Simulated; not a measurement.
# O6B2Sc2, a composed functional: a self-consistent calculation at fixed positions

Program: an electronic-structure code (development build), plane waves with its own PAW datasets. The cell matches entry 2018876 of the Crystallography Open Database, at 1.039 times its volume per atom.

## Input

Lengths are in Å, energies in eV and positions fractional. Keys for the starting density, mixing and convergence are left out.

```yaml
crystal:
  lattice:
    - [4.809378, 0.0, 0.0]
    - [-2.404689, 4.165045, 0.0]
    - [-2.404689, 1.388348, 5.153095]
  atoms:
    - { symbol: O, position: [0.96038, 0.75, 0.75] }
    - { symbol: O, position: [0.25, 0.46038, 0.75] }
    - { symbol: O, position: [0.53962, 0.03962, 0.75] }
    - { symbol: O, position: [0.03962, 0.25, 0.25] }
    - { symbol: O, position: [0.75, 0.53962, 0.25] }
    - { symbol: O, position: [0.46038, 0.96038, 0.25] }
    - { symbol: B, position: [0.25, 0.75, 0.75] }
    - { symbol: B, position: [0.75, 0.25, 0.25] }
    - { symbol: Sc, position: [0.0, 0.0, 0.0] }
    - { symbol: Sc, position: [0.5, 0.5, 0.5] }
kpoints:
  mp_grid: { grid: [5, 5, 4], shift: [0.5, 0.5, 0.0] }
magnetization:
  spin_polarized: false
scf:
  occupations: { method: fermi_dirac }
  lower_state_search: "off"
hamiltonian:
  pseudopotentials: { kind: paw }
  xc: { exchange: rpw86, correlation: lyp }
basis:
  ecutwfc: 420
```

## Result

- Free energy: -8090.8769 eV per cell, -809.0877 eV per atom (its zero depends on the PAW datasets)
- Energy extrapolated to zero smearing: -8090.8769 eV per cell
- Valence electrons: 64
- k-points at the start of the run: 33
- Spin: not polarised

Electrons near each atom are the smooth valence density's integral over a sphere (radii in Å: O 0.95, B 1.15, Sc 1.40). The spheres may overlap, only waves up to 11 Å⁻¹ are summed, and the values aren't ionic charges.

| Atom | Electrons |
|---|---|
| O 1 | 5.91 |
| O 2 | 5.91 |
| O 3 | 5.91 |
| O 4 | 5.91 |
| O 5 | 5.91 |
| O 6 | 5.91 |
| B 7 | 5.10 |
| B 8 | 5.10 |
| Sc 9 | 9.77 |
| Sc 10 | 9.77 |

Long-wave Fourier components of the smooth valence density, as its integral over the cell times exp(-iG·r), in electrons:

| h k l | d, Å | Re | Im |
|---|---|---|---|
| 1 -1 0 | 3.667 | 6.31 | 0.00 |
| 0 1 1 | 3.667 | 6.31 | 0.00 |
| 1 0 -1 | 3.667 | 6.31 | 0.00 |
| 0 1 -1 | 2.833 | 18.4 | 0.00 |
| 1 0 1 | 2.833 | 18.4 | 0.00 |
| 1 -1 -2 | 2.833 | 18.4 | 0.00 |
| 0 0 2 | 2.576 | -15.5 | 0.00 |
| 1 1 0 | 2.405 | 1.19 | 0.00 |
| 1 -2 -1 | 2.405 | 1.19 | 0.00 |
| 2 -1 -1 | 2.405 | 1.19 | 0.00 |
| 1 1 1 | 2.179 | -16.7 | 0.00 |
| 1 1 -1 | 2.179 | 16.7 | 0.00 |
| 1 -2 0 | 2.179 | -16.7 | 0.00 |
| 2 -1 0 | 2.179 | 16.7 | 0.00 |

This state isn't known to be the ground state.
